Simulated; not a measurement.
# TmS, LDA: a self-consistent calculation at fixed positions

Program: an electronic-structure code (development build), plane waves with its own PAW datasets. The cell is a known structure type with other elements put in, then strained and with its atoms displaced. It was generated, and needn't be a real material.

## Input

Lengths are in Å, energies in eV and positions fractional. Keys for the starting density, mixing and convergence are left out.

```yaml
crystal:
  lattice:
    - [-0.075895, 2.756507, 2.726307]
    - [2.744355, -0.007069, 2.657481]
    - [2.72342, 2.666746, 0.013866]
  atoms:
    - { symbol: Tm, position: [0.547985, 0.46954, 0.500085] }
    - { symbol: S, position: [0.998029, 0.995671, 0.037188] }
kpoints:
  mp_grid: { grid: [6, 6, 6], shift: [0.5, 0.0, 0.5] }
magnetization:
  spin_polarized: false
scf:
  occupations: { method: fermi_dirac }
  lower_state_search: "off"
hamiltonian:
  pseudopotentials: { kind: paw }
  xc: lda
basis:
  ecutwfc: 420
```

## Result

- Free energy: -13556.2625 eV per cell, -6778.1313 eV per atom (its zero depends on the PAW datasets)
- Energy extrapolated to zero smearing: -13556.0956 eV per cell
- Valence electrons: 29
- k-points at the start of the run: 108
- Spin: not polarised

Electrons near each atom are the smooth valence density's integral over a sphere (radii in Å: Tm 1.40, S 1.32). The spheres may overlap, only waves up to 11 Å⁻¹ are summed, and the values aren't ionic charges.

| Atom | Electrons |
|---|---|
| Tm 1 | 21.07 |
| S 2 | 5.53 |

Long-wave Fourier components of the smooth valence density, as its integral over the cell times exp(-iG·r), in electrons:

| h k l | d, Å | Re | Im |
|---|---|---|---|
| 1 0 0 | 3.235 | -12.7 | 4.95 |
| 0 1 0 | 3.126 | -13.0 | -3.01 |
| 1 1 1 | 3.119 | -13.3 | 1.23 |
| 0 0 1 | 3.096 | -13.4 | -0.66 |
| 0 1 1 | 2.770 | 17.1 | 2.38 |
| 1 0 1 | 2.713 | 16.3 | -4.90 |
| 1 1 0 | 2.684 | 16.8 | -1.53 |
| 1 -1 0 | 1.973 | 10.9 | -5.43 |
| 1 0 -1 | 1.946 | 11.5 | -3.17 |
| 2 1 1 | 1.937 | 11.0 | -4.63 |
| 1 2 1 | 1.909 | 11.7 | 0.79 |
| 1 1 2 | 1.905 | 11.6 | -1.49 |
| 0 1 -1 | 1.880 | 11.3 | 2.23 |
| 1 -1 -1 | 1.693 | -8.32 | 4.63 |

This state isn't known to be the ground state.
